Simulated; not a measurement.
# F8Sn4, RPBE: a self-consistent calculation at fixed positions

Program: an electronic-structure code (development build), plane waves with its own PAW datasets. The cell is strained, with displaced atoms. It was generated, and needn't be a real material.

## Input

Lengths are in Å, energies in eV and positions fractional. Keys for the starting density, mixing and convergence are left out.

```yaml
crystal:
  lattice:
    - [4.993786, 0.032245, 0.027448]
    - [0.033217, 5.18236, 0.00442]
    - [0.046642, 0.007291, 8.421546]
  atoms:
    - { symbol: F, position: [0.556956, 0.168367, 0.986433] }
    - { symbol: F, position: [0.946333, 0.836705, 0.48667] }
    - { symbol: F, position: [0.063079, 0.31875, 0.996787] }
    - { symbol: F, position: [0.444845, 0.686901, 0.504562] }
    - { symbol: Sn, position: [0.249117, 0.983717, 0.157934] }
    - { symbol: Sn, position: [0.224901, 0.983329, 0.627302] }
    - { symbol: Sn, position: [0.748581, 0.470941, 0.85237] }
    - { symbol: Sn, position: [0.699448, 0.520099, 0.361512] }
    - { symbol: F, position: [0.377519, 0.218625, 0.388765] }
    - { symbol: F, position: [0.143747, 0.783916, 0.873265] }
    - { symbol: F, position: [0.88454, 0.29413, 0.615607] }
    - { symbol: F, position: [0.632188, 0.700703, 0.109059] }
kpoints:
  mp_grid: { grid: [4, 4, 2], shift: [0.0, 0.0, 0.5] }
magnetization:
  spin_polarized: false
scf:
  occupations: { method: fermi_dirac, width: 0.023 }
  lower_state_search: "off"
hamiltonian:
  pseudopotentials: { kind: paw }
  xc: rpbe
basis:
  ecutwfc: 420
```

## Result

- Free energy: -30617.5832 eV per cell, -2551.4653 eV per atom (its zero depends on the PAW datasets)
- Energy extrapolated to zero smearing: -30617.5832 eV per cell
- Valence electrons: 112
- k-points at the start of the run: 16
- Spin: not polarised

Electrons near each atom are the smooth valence density's integral over a sphere (radii in Å: F 0.96, Sn 1.40). The spheres may overlap, only waves up to 11 Å⁻¹ are summed, and the values aren't ionic charges.

| Atom | Electrons |
|---|---|
| F 1 | 6.70 |
| F 2 | 6.76 |
| F 3 | 6.70 |
| F 4 | 6.80 |
| Sn 5 | 11.85 |
| Sn 6 | 12.19 |
| Sn 7 | 12.03 |
| Sn 8 | 12.21 |
| F 9 | 6.70 |
| F 10 | 6.66 |
| F 11 | 6.70 |
| F 12 | 6.67 |

Long-wave Fourier components of the smooth valence density, as its integral over the cell times exp(-iG·r), in electrons:

| h k l | d, Å | Re | Im |
|---|---|---|---|
| 0 0 1 | 8.421 | -2.65 | 0.10 |
| 0 1 0 | 5.182 | 0.33 | 1.53 |
| 1 0 0 | 4.993 | -1.91 | -1.17 |
| 0 1 1 | 4.417 | 1.23 | -7.47 |
| 0 1 -1 | 4.410 | -4.55 | -4.80 |
| 1 0 1 | 4.316 | -0.77 | 15.2 |
| 1 0 -1 | 4.274 | 1.12 | -12.1 |
| 0 0 2 | 4.211 | 18.7 | 2.45 |
| 1 1 0 | 3.619 | 6.82 | -37.6 |
| 1 -1 0 | 3.573 | 1.86 | -35.4 |
| 1 1 1 | 3.336 | -8.17 | 12.1 |
| 1 1 -1 | 3.314 | -7.92 | -9.55 |
| 1 -1 1 | 3.297 | -11.4 | -13.3 |
| 1 -1 -1 | 3.281 | -9.57 | 16.1 |

This state isn't known to be the ground state.
